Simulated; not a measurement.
# F6CdNi, r2SCAN +U: a self-consistent calculation at fixed positions

Program: an electronic-structure code (development build), plane waves with its own PAW datasets. The cell is a known structure type with other elements put in, then strained and with its atoms displaced. It was generated, and needn't be a real material.

## Input

Lengths are in Å, energies in eV and positions fractional. Keys for the starting density, mixing and convergence are left out.

```yaml
crystal:
  lattice:
    - [5.17913, -0.140635, -0.057872]
    - [-2.711359, 4.476604, 0.022068]
    - [0.029215, -2.944644, 4.547058]
  atoms:
    - { symbol: F, position: [0.469781, 0.308594, 0.293152] }
    - { symbol: F, position: [0.017243, 0.455979, 0.239903] }
    - { symbol: F, position: [0.811852, 0.823294, 0.246067] }
    - { symbol: F, position: [0.54618, 0.732576, 0.708849] }
    - { symbol: F, position: [0.001291, 0.581355, 0.744722] }
    - { symbol: F, position: [0.170465, 0.18194, 0.772344] }
    - { symbol: Cd, position: [0.552936, 0.017985, 0.506137] }
    - { symbol: Ni, position: [0.036218, 0.055336, 0.014114] }
kpoints:
  mp_grid: { grid: [5, 5, 4], shift: [0.0, 0.5, 0.5] }
magnetization:
  spin_polarized: true
scf:
  occupations: { method: fermi_dirac, width: 0.1474 }
hamiltonian:
  pseudopotentials: { kind: paw }
  xc: r2scan
  hubbard:
    projectors: atomic
    sites: [{ species: Ni, l: d, u: 2.03, j: 0.68 }]
basis:
  ecutwfc: 500
```

## Result

- Free energy: -18967.1267 eV per cell, -2370.8908 eV per atom (its zero depends on the PAW datasets)
- Energy extrapolated to zero smearing: -18967.0295 eV per cell
- Valence electrons: 80
- k-points at the start of the run: 50
- Spin: collinear
- Total spin moment of the cell: about 0.1 μB

Electrons near each atom are the smooth valence density's integral over a sphere (radii in Å: F 0.96, Cd 1.40, Ni 1.38). The spheres may overlap, only waves up to 11 Å⁻¹ are summed, and the values aren't ionic charges. The spin moments are the program's own, from other spheres that don't overlap.

| Atom | Electrons | Spin moment, μB |
|---|---|---|
| F 1 | 6.56 | -0.31 |
| F 2 | 6.64 | -0.06 |
| F 3 | 6.64 | -0.08 |
| F 4 | 6.56 | -0.34 |
| F 5 | 6.63 | -0.11 |
| F 6 | 6.71 | -0.08 |
| Cd 7 | 18.40 | 0.00 |
| Ni 8 | 17.86 | 1.00 |

Eigenvalues of the Hubbard occupation matrices (spin up; spin down):

- Ni 8 3d: 0.67 0.96 0.99 0.99 1.00; 0.22 0.37 0.99 0.99 1.00

Long-wave Fourier components of the smooth valence density, as its integral over the cell times exp(-iG·r), in electrons:

| h k l | d, Å | Re | Im |
|---|---|---|---|
| 0 0 1 | 4.542 | -3.08 | -0.78 |
| 1 -1 0 | 4.357 | 6.29 | 6.01 |
| 0 1 -1 | 4.193 | 4.70 | -5.35 |
| 1 0 0 | 4.124 | 5.48 | 1.97 |
| 1 -1 1 | 3.764 | 23.4 | -3.74 |
| 1 0 -1 | 3.706 | 24.8 | -7.86 |
| 0 1 0 | 3.690 | 19.7 | -4.97 |
| 1 -1 -1 | 2.755 | 28.8 | 1.10 |
| 0 1 -2 | 2.699 | 25.5 | -4.88 |
| 1 0 1 | 2.656 | 32.8 | -8.42 |
| 1 -2 1 | 2.614 | 12.0 | 1.80 |
| 2 -1 0 | 2.586 | 11.5 | -7.32 |
| 1 1 -1 | 2.494 | 7.39 | -10.2 |
| 1 0 -2 | 2.333 | -6.85 | 2.48 |

This state isn't known to be the ground state.
